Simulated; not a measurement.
# Ce2H2Ge2Fe2, PBE: a self-consistent calculation at fixed positions

Program: an electronic-structure code (development build), plane waves with its own PAW datasets. The cell is a known structure type with other elements put in, at an estimated volume. It was generated, and needn't be a real material.

## Input

Lengths are in Å, energies in eV and positions fractional. Keys for the starting density, mixing and convergence are left out.

```yaml
crystal:
  lattice:
    - [4.07600611, 0.0, 0.0]
    - [0.0, 4.07600611, 0.0]
    - [0.0, 0.0, 7.80393798]
  atoms:
    - { symbol: Ce, position: [0.25, 0.25, 0.6709] }
    - { symbol: Ce, position: [0.75, 0.75, 0.3291] }
    - { symbol: H, position: [0.25, 0.75, 0.5] }
    - { symbol: H, position: [0.75, 0.25, 0.5] }
    - { symbol: Ge, position: [0.25, 0.25, 0.1643] }
    - { symbol: Ge, position: [0.75, 0.75, 0.8357] }
    - { symbol: Fe, position: [0.75, 0.25, 0.0] }
    - { symbol: Fe, position: [0.25, 0.75, 0.0] }
kpoints:
  mp_grid: { grid: [5, 5, 3], shift: [0.5, 0.5, 0.0] }
magnetization:
  spin_polarized: true
scf:
  occupations: { method: fermi_dirac }
hamiltonian:
  pseudopotentials: { kind: paw }
  xc: pbe
total_charge: -1
basis:
  ecutwfc: 420
```

## Result

- Free energy: -30725.0537 eV per cell, -3840.6317 eV per atom (its zero depends on the PAW datasets)
- Energy extrapolated to zero smearing: -30724.8246 eV per cell
- Valence electrons: 87
- k-points at the start of the run: 12
- Spin: collinear
- Total spin moment of the cell: about -0.2 μB

Electrons near each atom are the smooth valence density's integral over a sphere (radii in Å: Ce 1.40, H 0.66, Ge 1.40, Fe 1.40). The spheres may overlap, only waves up to 11 Å⁻¹ are summed, and the values aren't ionic charges. The spin moments are the program's own, from other spheres that don't overlap.

| Atom | Electrons | Spin moment, μB |
|---|---|---|
| Ce 1 | 9.42 | -0.60 |
| Ce 2 | 9.42 | -0.60 |
| H 3 | 0.67 | 0.00 |
| H 4 | 0.67 | 0.00 |
| Ge 5 | 13.33 | -0.01 |
| Ge 6 | 13.33 | -0.01 |
| Fe 7 | 15.88 | 0.65 |
| Fe 8 | 15.88 | 0.65 |

Long-wave Fourier components of the smooth valence density, as its integral over the cell times exp(-iG·r), in electrons:

| h k l | d, Å | Re | Im |
|---|---|---|---|
| 0 0 1 | 7.804 | 32.2 | 0.00 |
| 0 0 2 | 3.902 | 9.90 | 0.00 |
| 0 1 1 | 3.613 | -7.78 | 0.00 |
| 0 1 -1 | 3.613 | 7.78 | 0.00 |
| 1 0 1 | 3.613 | -7.78 | 0.00 |
| 1 0 -1 | 3.613 | 7.78 | 0.00 |
| 1 1 0 | 2.882 | -3.58 | 0.00 |
| 1 -1 0 | 2.882 | 3.58 | 0.00 |
| 0 1 2 | 2.819 | -23.2 | 0.00 |
| 0 1 -2 | 2.819 | 23.2 | 0.00 |
| 1 0 2 | 2.819 | -23.2 | 0.00 |
| 1 0 -2 | 2.819 | 23.2 | 0.00 |
| 1 1 1 | 2.704 | 14.4 | 0.00 |
| 1 1 -1 | 2.704 | 14.4 | 0.00 |

This state isn't known to be the ground state. An open f shell has many self-consistent states, and a run often ends in a higher one.
